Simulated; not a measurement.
# InNLu3Se2Eu2Pd2S2, a composed functional: a self-consistent calculation at fixed positions

Program: an electronic-structure code (development build), plane waves with its own PAW datasets. The cell is a stack of two films. It was generated, and needn't be a real material.

## Input

Lengths are in Å, energies in eV and positions fractional. Keys for the starting density, mixing and convergence are left out.

```yaml
crystal:
  lattice:
    - [4.548521, -0.033896, 0.022928]
    - [-0.033896, 4.546158, 0.066013]
    - [0.07375, 0.212339, 14.611136]
  atoms:
    - { symbol: In, position: [0.235602, 0.780671, 0.27613] }
    - { symbol: "N", position: [0.72612, 0.286457, 0.090172] }
    - { symbol: Lu, position: [0.726797, 0.298125, 0.27571] }
    - { symbol: Lu, position: [0.218679, 0.295271, 0.091752] }
    - { symbol: Lu, position: [0.708207, 0.794352, 0.088424] }
    - { symbol: Se, position: [0.148312, 0.612451, 0.445634] }
    - { symbol: Se, position: [0.654036, 0.104923, 0.447737] }
    - { symbol: Eu, position: [0.139558, 0.10634, 0.829107] }
    - { symbol: Eu, position: [0.636459, 0.609482, 0.634827] }
    - { symbol: Pd, position: [0.150809, 0.60163, 0.734585] }
    - { symbol: Pd, position: [0.655377, 0.100553, 0.736537] }
    - { symbol: S, position: [0.155616, 0.106157, 0.545577] }
    - { symbol: S, position: [0.65258, 0.600816, 0.925002] }
kpoints:
  mp_grid: { grid: [4, 4, 2], shift: [0.0, 0.5, 0.0] }
magnetization:
  spin_polarized: false
scf:
  occupations: { method: gaussian, width: 0.0706 }
  lower_state_search: "off"
hamiltonian:
  pseudopotentials: { kind: paw }
  xc: { exchange: slater, correlation: lda }
basis:
  ecutwfc: 420
```

## Result

- Free energy: -92627.9403 eV per cell, -7125.2262 eV per atom (its zero depends on the PAW datasets)
- Energy extrapolated to zero smearing: -92627.8007 eV per cell
- Valence electrons: 207
- k-points at the start of the run: 16
- Spin: not polarised

Electrons near each atom are the smooth valence density's integral over a sphere (radii in Å: In 1.40, N 1.02, Lu 1.40, Se 1.40, Eu 1.40, Pd 1.40, S 1.32). The spheres may overlap, only waves up to 11 Å⁻¹ are summed, and the values aren't ionic charges.

| Atom | Electrons |
|---|---|
| In 1 | 11.57 |
| N 2 | 4.83 |
| Lu 3 | 22.83 |
| Lu 4 | 22.97 |
| Lu 5 | 23.07 |
| Se 6 | 14.83 |
| Se 7 | 14.90 |
| Eu 8 | 14.94 |
| Eu 9 | 14.87 |
| Pd 10 | 17.42 |
| Pd 11 | 17.42 |
| S 12 | 5.08 |
| S 13 | 5.14 |

Long-wave Fourier components of the smooth valence density, as its integral over the cell times exp(-iG·r), in electrons:

| h k l | d, Å | Re | Im |
|---|---|---|---|
| 0 0 1 | 14.606 | 3.20 | -9.60 |
| 0 0 2 | 7.303 | -23.5 | -23.5 |
| 0 0 3 | 4.869 | -2.10 | -56.6 |
| 1 0 0 | 4.548 | -3.73 | 15.0 |
| 0 1 0 | 4.544 | -4.84 | -13.3 |
| 0 1 1 | 4.375 | -7.07 | -0.84 |
| 1 0 1 | 4.355 | 15.6 | 0.77 |
| 1 0 -1 | 4.330 | -9.42 | -6.37 |
| 0 1 -1 | 4.304 | 16.1 | -12.0 |
| 0 1 2 | 3.910 | 9.91 | 23.6 |
| 1 0 2 | 3.879 | 9.85 | 8.03 |
| 1 0 -2 | 3.843 | -13.6 | -15.9 |
| 0 1 -2 | 3.809 | -8.48 | -1.74 |
| 0 0 4 | 3.651 | 10.7 | -23.1 |

This state isn't known to be the ground state.
